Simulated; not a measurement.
# SnSe4Cu2Hg, r2SCAN +U: a self-consistent calculation at fixed positions

Program: an electronic-structure code (development build), plane waves with its own PAW datasets. The cell is strained, with displaced atoms. It was generated, and needn't be a real material.

## Input

Lengths are in Å, energies in eV and positions fractional. Keys for the starting density, mixing and convergence are left out.

```yaml
crystal:
  lattice:
    - [-0.00336, 5.708823, 0.017988]
    - [5.626639, -0.00336, -0.02194]
    - [2.833129, 2.835114, -5.548325]
  atoms:
    - { symbol: Sn, position: [0.497006, 0.489735, 0.994494] }
    - { symbol: Se, position: [0.382436, 0.404168, 0.737616] }
    - { symbol: Se, position: [0.609615, 0.118116, 0.270994] }
    - { symbol: Se, position: [0.884008, 0.858836, 0.725919] }
    - { symbol: Se, position: [0.116487, 0.602952, 0.288632] }
    - { symbol: Cu, position: [0.75199, 0.252966, 0.461139] }
    - { symbol: Cu, position: [0.225284, 0.753015, 0.513081] }
    - { symbol: Hg, position: [0.966572, 0.006046, 0.002922] }
kpoints:
  mp_grid: { grid: [4, 4, 3], shift: [0.5, 0.5, 0.0] }
magnetization:
  spin_polarized: false
scf:
  occupations: { method: fermi_dirac, width: 0.0127 }
  lower_state_search: "off"
hamiltonian:
  pseudopotentials: { kind: paw }
  xc: r2scan
  hubbard: { projectors: atomic, sites: [{ species: Cu, l: d, u_eff: 6.03 }] }
basis:
  ecutwfc: 500
```

## Result

- Free energy: -55042.1452 eV per cell, -6880.2681 eV per atom (its zero depends on the PAW datasets)
- Energy extrapolated to zero smearing: -55042.1452 eV per cell
- Valence electrons: 136
- k-points at the start of the run: 24
- Spin: not polarised

Electrons near each atom are the smooth valence density's integral over a sphere (radii in Å: Sn 1.40, Se 1.40, Cu 1.40, Hg 1.40). The spheres may overlap, only waves up to 11 Å⁻¹ are summed, and the values aren't ionic charges.

| Atom | Electrons |
|---|---|
| Sn 1 | 12.49 |
| Se 2 | 15.29 |
| Se 3 | 15.45 |
| Se 4 | 15.38 |
| Se 5 | 15.17 |
| Cu 6 | 18.77 |
| Cu 7 | 18.98 |
| Hg 8 | 18.71 |

Eigenvalues of the Hubbard occupation matrices (for one spin):

- Cu 6 3d: 0.99 0.99 0.99 0.99 1.00
- Cu 7 3d: 0.99 0.99 0.99 0.99 0.99

Long-wave Fourier components of the smooth valence density, as the integral over the cell of the density times exp(-iG·r), in electrons:

| h k l | d, Å | Re | Im |
|---|---|---|---|
| 0 0 1 | 5.546 | -14.1 | -2.36 |
| 1 0 0 | 5.089 | 7.80 | 2.90 |
| 1 0 1 | 5.063 | 6.06 | 3.96 |
| 0 1 1 | 5.034 | -3.02 | -6.22 |
| 0 1 0 | 5.002 | 2.06 | 0.54 |
| 1 -1 0 | 4.010 | -8.01 | 0.47 |
| 1 1 1 | 4.005 | -7.08 | -1.93 |
| 1 -1 -1 | 3.265 | 52.0 | -41.9 |
| 1 1 2 | 3.249 | 48.7 | -35.2 |
| 1 1 0 | 3.245 | 50.1 | 49.7 |
| 1 -1 1 | 3.234 | 53.4 | 52.8 |
| 1 0 -1 | 3.112 | -4.45 | 2.97 |
| 0 1 2 | 3.101 | 16.8 | -4.08 |
| 1 0 2 | 3.095 | 1.34 | 0.33 |

This state isn't known to be the ground state.
